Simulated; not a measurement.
# Fe2O2Cl2, PBE with spin-orbit coupling: a self-consistent calculation at fixed positions

Program: an electronic-structure code (development build), plane waves with its own PAW datasets. The cell matches entry 1010309 of the Crystallography Open Database, at 1.024 times its volume per atom.

## Input

Lengths are in Å, energies in eV and positions fractional. Keys for the starting density, mixing and convergence are left out.

```yaml
crystal:
  lattice:
    - [3.77932178, 0.0, 0.0]
    - [0.0, 8.01216217, 0.0]
    - [0.0, 0.0, 3.32580316]
  atoms:
    - { symbol: Fe, position: [0.0, 0.097, 0.5], spin: 4, spin_axis: [0.0, 0.0, 1.0] }
    - { symbol: Fe, position: [0.5, 0.903, 0.0], spin: -4, spin_axis: [0.0, 0.0, 1.0] }
    - { symbol: O, position: [0.0, 0.917, 0.0] }
    - { symbol: O, position: [0.5, 0.083, 0.5] }
    - { symbol: Cl, position: [0.0, 0.305, 0.0] }
    - { symbol: Cl, position: [0.5, 0.695, 0.5] }
kpoints:
  mp_grid: { grid: [5, 3, 5], shift: [0.0, 0.0, 0.5] }
magnetization:
  noncollinear: true
  spin_orbit: true
scf:
  occupations: { method: fermi_dirac }
hamiltonian:
  pseudopotentials: { kind: paw_fr }
  xc: pbe
basis:
  ecutwfc: 420
```

## Result

- Free energy: -12255.7729 eV per cell, -2042.6288 eV per atom (its zero depends on the PAW datasets)
- Energy extrapolated to zero smearing: -12255.7054 eV per cell
- Valence electrons: 58
- k-points at the start of the run: 30
- Spin: spinor wavefunctions
- Total spin moment of the cell: about (0.0, 0.0, 0.0) μB

Electrons near each atom are the smooth valence density's integral over a sphere (radii in Å: Fe 1.40, O 0.95, Cl 1.28). The spheres may overlap, only waves up to 11 Å⁻¹ are summed, and the values aren't ionic charges. The spin moments are the program's own, under a smooth weight round each atom that overlaps its neighbours', so an atom can show some of a neighbour's spin and they needn't add up to the total.

| Atom | Electrons | Spin moment (x, y, z), μB |
|---|---|---|
| Fe 1 | 15.89 | 0.00, 0.00, 3.24 |
| Fe 2 | 15.89 | 0.00, 0.00, -3.24 |
| O 3 | 5.68 | 0.00, 0.00, -0.32 |
| O 4 | 5.68 | 0.00, 0.00, 0.32 |
| Cl 5 | 6.22 | 0.00, 0.00, 0.23 |
| Cl 6 | 6.22 | 0.00, 0.00, -0.23 |

Long-wave Fourier components of the smooth valence density, as its integral over the cell times exp(-iG·r), in electrons:

| h k l | d, Å | Re | Im |
|---|---|---|---|
| 0 1 0 | 8.012 | 30.2 | 0.00 |
| 0 2 0 | 4.006 | 6.51 | 0.00 |
| 1 1 0 | 3.418 | 0.00 | -16.6 |
| 1 -1 0 | 3.418 | 0.00 | 16.6 |
| 0 1 1 | 3.072 | 0.00 | 10.7 |
| 0 1 -1 | 3.072 | 0.00 | 10.7 |
| 1 2 0 | 2.749 | 0.00 | -9.12 |
| 1 -2 0 | 2.749 | 0.00 | 9.12 |
| 0 3 0 | 2.671 | -0.39 | 0.00 |
| 0 2 1 | 2.559 | 0.00 | 29.3 |
| 0 2 -1 | 2.559 | 0.00 | 29.3 |
| 1 0 1 | 2.497 | -7.27 | 0.00 |
| 1 0 -1 | 2.497 | -7.27 | 0.00 |
| 1 1 1 | 2.384 | -11.0 | 0.00 |

This state isn't known to be the ground state.
